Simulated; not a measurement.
# ErS2Rb, r2SCAN: a self-consistent calculation at fixed positions

Program: an electronic-structure code (development build), plane waves with its own PAW datasets. The cell is a known structure type with other elements put in, at an estimated volume. It was generated, and needn't be a real material.

## Input

Lengths are in Å, energies in eV and positions fractional. Keys for the starting density, mixing and convergence are left out.

```yaml
crystal:
  lattice:
    - [1.98466562, 3.43753455, 0.0]
    - [-1.98466562, 3.43753455, 0.0]
    - [0.0, -2.2916897, 7.53121671]
  atoms:
    - { symbol: Er, position: [0.5, 0.5, 0.5] }
    - { symbol: S, position: [0.2308, 0.2308, 0.6924] }
    - { symbol: S, position: [0.7692, 0.7692, 0.3076] }
    - { symbol: Rb, position: [0.0, 0.0, 0.0] }
kpoints:
  mp_grid: { grid: [5, 5, 3], shift: [0.0, 0.0, 0.0] }
magnetization:
  spin_polarized: false
scf:
  occupations: { method: fermi_dirac, width: 0.0352 }
  lower_state_search: standard
hamiltonian:
  pseudopotentials: { kind: paw }
  xc: r2scan
basis:
  ecutwfc: 500
```

## Result

- Free energy: -17193.8352 eV per cell, -4298.4588 eV per atom (its zero depends on the PAW datasets)
- Energy extrapolated to zero smearing: -17193.7922 eV per cell
- Valence electrons: 43
- k-points at the start of the run: 24
- Spin: not polarised

Electrons near each atom are the smooth valence density's integral over a sphere (radii in Å: Er 1.40, S 1.32, Rb 1.40). The spheres may overlap, only waves up to 11 Å⁻¹ are summed, and the values aren't ionic charges.

| Atom | Electrons |
|---|---|
| Er 1 | 19.94 |
| S 2 | 5.42 |
| S 3 | 5.42 |
| Rb 4 | 7.50 |

Long-wave Fourier components of the smooth valence density, as its integral over the cell times exp(-iG·r), in electrons:

| h k l | d, Å | Re | Im |
|---|---|---|---|
| 0 0 1 | 7.531 | -16.3 | 0.00 |
| 0 0 2 | 3.766 | 16.1 | 0.00 |
| 0 1 0 | 3.398 | -9.91 | 0.00 |
| 1 1 -1 | 3.398 | -9.90 | 0.00 |
| 1 0 0 | 3.398 | -9.91 | 0.00 |
| 0 1 -1 | 3.289 | 13.9 | 0.00 |
| 1 1 0 | 3.289 | 13.9 | 0.00 |
| 1 0 -1 | 3.289 | 13.9 | 0.00 |
| 0 1 1 | 2.937 | 23.0 | 0.00 |
| 1 1 -2 | 2.937 | 23.0 | 0.00 |
| 1 0 1 | 2.937 | 23.0 | 0.00 |
| 0 1 -2 | 2.736 | -7.39 | 0.00 |
| 1 0 -2 | 2.736 | -7.39 | 0.00 |
| 1 1 1 | 2.736 | -7.39 | 0.00 |

This state isn't known to be the ground state.
